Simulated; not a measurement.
# N2Sn2Ca5, PBE: a self-consistent calculation at fixed positions

Program: an electronic-structure code (development build), plane waves with its own PAW datasets. The cell is a crystal's, with a point defect. It was generated, and needn't be a real material.

## Input

Lengths are in Å, energies in eV and positions fractional. Keys for the starting density, mixing and convergence are left out.

```yaml
crystal:
  lattice:
    - [4.916596, 0.041252, -4.916913]
    - [0.024503, 4.877868, -0.016749]
    - [4.900674, 0.007754, 4.900992]
  atoms:
    - { symbol: "N", position: [0.001124, 0.992024, 0.99276] }
    - { symbol: "N", position: [0.499129, 0.988788, 0.485772] }
    - { symbol: Sn, position: [0.99975, 0.502323, 0.50592] }
    - { symbol: Sn, position: [0.514264, 0.49166, 0.001292] }
    - { symbol: Ca, position: [0.25412, 0.497508, 0.75061] }
    - { symbol: Ca, position: [0.757036, 0.515467, 0.245517] }
    - { symbol: Ca, position: [0.006268, 0.998559, 0.508691] }
    - { symbol: Ca, position: [0.263334, 0.505248, 0.257283] }
    - { symbol: Ca, position: [0.741108, 0.506877, 0.743747] }
kpoints:
  mp_grid: { grid: [3, 4, 3], shift: [0.0, 0.0, 0.0] }
magnetization:
  spin_polarized: false
scf:
  occupations: { method: fermi_dirac }
  lower_state_search: "off"
hamiltonian:
  pseudopotentials: { kind: paw }
  xc: pbe
basis:
  ecutwfc: 420
```

## Result

- Free energy: -21882.9528 eV per cell, -2431.4392 eV per atom (its zero depends on the PAW datasets)
- Energy extrapolated to zero smearing: -21882.8107 eV per cell
- Valence electrons: 88
- k-points at the start of the run: 19
- Spin: not polarised

Electrons near each atom are the smooth valence density's integral over a sphere (radii in Å: N 1.02, Sn 1.40, Ca 1.40). The spheres may overlap, only waves up to 11 Å⁻¹ are summed, and the values aren't ionic charges.

| Atom | Electrons |
|---|---|
| N 1 | 4.24 |
| N 2 | 4.25 |
| Sn 3 | 13.27 |
| Sn 4 | 12.84 |
| Ca 5 | 8.80 |
| Ca 6 | 8.85 |
| Ca 7 | 8.87 |
| Ca 8 | 8.76 |
| Ca 9 | 8.89 |

Long-wave Fourier components of the smooth valence density, as its integral over the cell times exp(-iG·r), in electrons:

| h k l | d, Å | Re | Im |
|---|---|---|---|
| 1 0 0 | 6.953 | 7.66 | 0.77 |
| 0 0 1 | 6.931 | -9.07 | 0.64 |
| 1 0 -1 | 4.909 | -21.3 | 0.30 |
| 1 0 1 | 4.908 | -21.2 | 2.77 |
| 0 1 0 | 4.878 | -36.3 | 1.40 |
| 1 1 0 | 4.016 | 6.66 | -0.59 |
| 0 1 1 | 3.993 | -5.56 | -0.99 |
| 0 1 -1 | 3.985 | -6.96 | -0.69 |
| 1 -1 0 | 3.971 | 8.19 | -1.90 |
| 1 1 1 | 3.477 | 20.0 | 0.69 |
| 2 0 0 | 3.477 | 7.52 | -0.90 |
| 1 1 -1 | 3.472 | 20.0 | -0.76 |
| 0 0 2 | 3.465 | 7.43 | -0.71 |
| 1 -1 -1 | 3.448 | 19.8 | -2.16 |

This state isn't known to be the ground state.
